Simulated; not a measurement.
# Bi2Tb6, PBE: a self-consistent calculation at fixed positions

Program: an electronic-structure code (development build), plane waves with its own PAW datasets. The cell is a known structure type with other elements put in, then strained and with its atoms displaced. It was generated, and needn't be a real material.

## Input

Lengths are in Å, energies in eV and positions fractional. Keys for the starting density, mixing and convergence are left out.

```yaml
crystal:
  lattice:
    - [5.893617, -0.034623, -0.02699]
    - [-2.976793, 5.079604, 0.021725]
    - [-0.047832, 0.016843, 10.357195]
  atoms:
    - { symbol: Bi, position: [0.333804, 0.655863, 0.252857] }
    - { symbol: Bi, position: [0.663685, 0.333393, 0.743362] }
    - { symbol: Tb, position: [0.98488, 0.991472, 0.254372] }
    - { symbol: Tb, position: [0.031134, 0.047217, 0.73549] }
    - { symbol: Tb, position: [0.341183, 0.651232, 0.586865] }
    - { symbol: Tb, position: [0.726403, 0.326285, 0.071907] }
    - { symbol: Tb, position: [0.345567, 0.678361, 0.915649] }
    - { symbol: Tb, position: [0.682216, 0.362962, 0.406625] }
kpoints:
  mp_grid: { grid: [4, 4, 2], shift: [0.5, 0.0, 0.5] }
magnetization:
  spin_polarized: false
scf:
  occupations: { method: fermi_dirac, width: 0.0165 }
hamiltonian:
  pseudopotentials: { kind: paw }
  xc: pbe
basis:
  ecutwfc: 420
```

## Result

- Free energy: -84424.5985 eV per cell, -10553.0748 eV per atom (its zero depends on the PAW datasets)
- Energy extrapolated to zero smearing: -84424.5311 eV per cell
- Valence electrons: 144
- k-points at the start of the run: 16
- Spin: not polarised

Electrons near each atom are the smooth valence density's integral over a sphere (radii in Å: Bi 1.40, Tb 1.40). The spheres may overlap, only waves up to 11 Å⁻¹ are summed, and the values aren't ionic charges.

| Atom | Electrons |
|---|---|
| Bi 1 | 12.88 |
| Bi 2 | 12.88 |
| Tb 3 | 16.80 |
| Tb 4 | 16.81 |
| Tb 5 | 16.82 |
| Tb 6 | 16.81 |
| Tb 7 | 16.81 |
| Tb 8 | 16.81 |

Long-wave Fourier components of the smooth valence density, as its integral over the cell times exp(-iG·r), in electrons:

| h k l | d, Å | Re | Im |
|---|---|---|---|
| 0 0 1 | 10.357 | -1.63 | 0.55 |
| 0 0 2 | 5.178 | -24.0 | -0.64 |
| 1 -1 0 | 5.119 | -12.4 | 7.27 |
| 1 0 0 | 5.067 | -7.05 | 1.99 |
| 0 1 0 | 5.062 | -15.1 | -3.09 |
| 1 -1 -1 | 4.607 | -2.73 | 1.24 |
| 1 -1 1 | 4.572 | -14.8 | 4.31 |
| 1 0 -1 | 4.563 | -10.3 | 6.55 |
| 0 1 1 | 4.554 | 1.41 | -0.11 |
| 0 1 -1 | 4.542 | 3.33 | -1.20 |
| 1 0 1 | 4.540 | 13.1 | -2.45 |
| 1 -1 -2 | 3.658 | -36.6 | -0.76 |
| 1 0 -2 | 3.633 | -25.5 | 8.70 |
| 0 1 2 | 3.626 | -31.3 | 0.36 |

This state isn't known to be the ground state.
